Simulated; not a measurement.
# AsO3H3, PBE: a self-consistent calculation at fixed positions

Program: an electronic-structure code (development build), plane waves with its own PAW datasets. The system is an isolated atom, molecule or cluster in a periodic box.

## Input

Lengths are in Å, energies in eV and positions fractional. Keys for the starting density, mixing and convergence are left out.

```yaml
crystal:
  lattice:
    - [14.402957, 0.0, 0.0]
    - [0.0, 14.402957, 0.0]
    - [0.0, 0.0, 14.402957]
  atoms:
    - { symbol: As, position: [0.5, 0.5, 0.5] }
    - { symbol: O, position: [0.621137462, 0.5, 0.549765306] }
    - { symbol: H, position: [0.624251021, 0.5, 0.617097878] }
    - { symbol: O, position: [0.439431269, 0.604908119, 0.549765306] }
    - { symbol: H, position: [0.437874489, 0.607604541, 0.617097878] }
    - { symbol: O, position: [0.439431269, 0.395091881, 0.549765306] }
    - { symbol: H, position: [0.437874489, 0.392395459, 0.617097878] }
kpoints:
  mp_grid: { grid: [1, 1, 1], shift: [0.0, 0.0, 0.0] }
magnetization:
  spin_polarized: false
scf:
  occupations: { method: fermi_dirac }
  lower_state_search: "off"
hamiltonian:
  pseudopotentials: { kind: paw }
  xc: pbe
basis:
  ecutwfc: 420
```

## Result

- Free energy: -6604.9320 eV per cell, -943.5617 eV per atom (its zero depends on the PAW datasets)
- Energy extrapolated to zero smearing: -6604.9320 eV per cell
- Valence electrons: 36
- k-points at the start of the run: 1
- Spin: not polarised

Electrons near each atom are the smooth valence density's integral over a sphere (radii in Å: As 1.40, O 0.95, H 0.66). The spheres may overlap, only waves up to 11 Å⁻¹ are summed, and the values aren't ionic charges.

| Atom | Electrons |
|---|---|
| As 1 | 14.45 |
| O 2 | 5.80 |
| H 3 | 1.04 |
| O 4 | 5.80 |
| H 5 | 1.04 |
| O 6 | 5.80 |
| H 7 | 1.04 |

Long-wave Fourier components of the smooth valence density, as its integral over the cell times exp(-iG·r), in electrons:

| h k l | d, Å | Re | Im |
|---|---|---|---|
| 0 0 1 | 14.403 | -33.9 | 7.23 |
| 0 1 0 | 14.403 | -32.4 | 0.00 |
| 1 0 0 | 14.403 | -32.4 | -0.38 |
| 0 1 1 | 10.184 | 30.5 | -6.10 |
| 0 1 -1 | 10.184 | 30.5 | 6.10 |
| 1 0 1 | 10.184 | 30.7 | -5.75 |
| 1 0 -1 | 10.184 | 30.4 | 6.44 |
| 1 1 0 | 10.184 | 29.0 | -0.71 |
| 1 -1 0 | 10.184 | 29.0 | -0.71 |
| 1 1 1 | 8.316 | -27.3 | 5.73 |
| 1 1 -1 | 8.316 | -27.7 | -4.42 |
| 1 -1 1 | 8.316 | -27.3 | 5.73 |
| 1 -1 -1 | 8.316 | -27.7 | -4.42 |
| 0 0 2 | 7.202 | 28.3 | -12.6 |

This state isn't known to be the ground state.
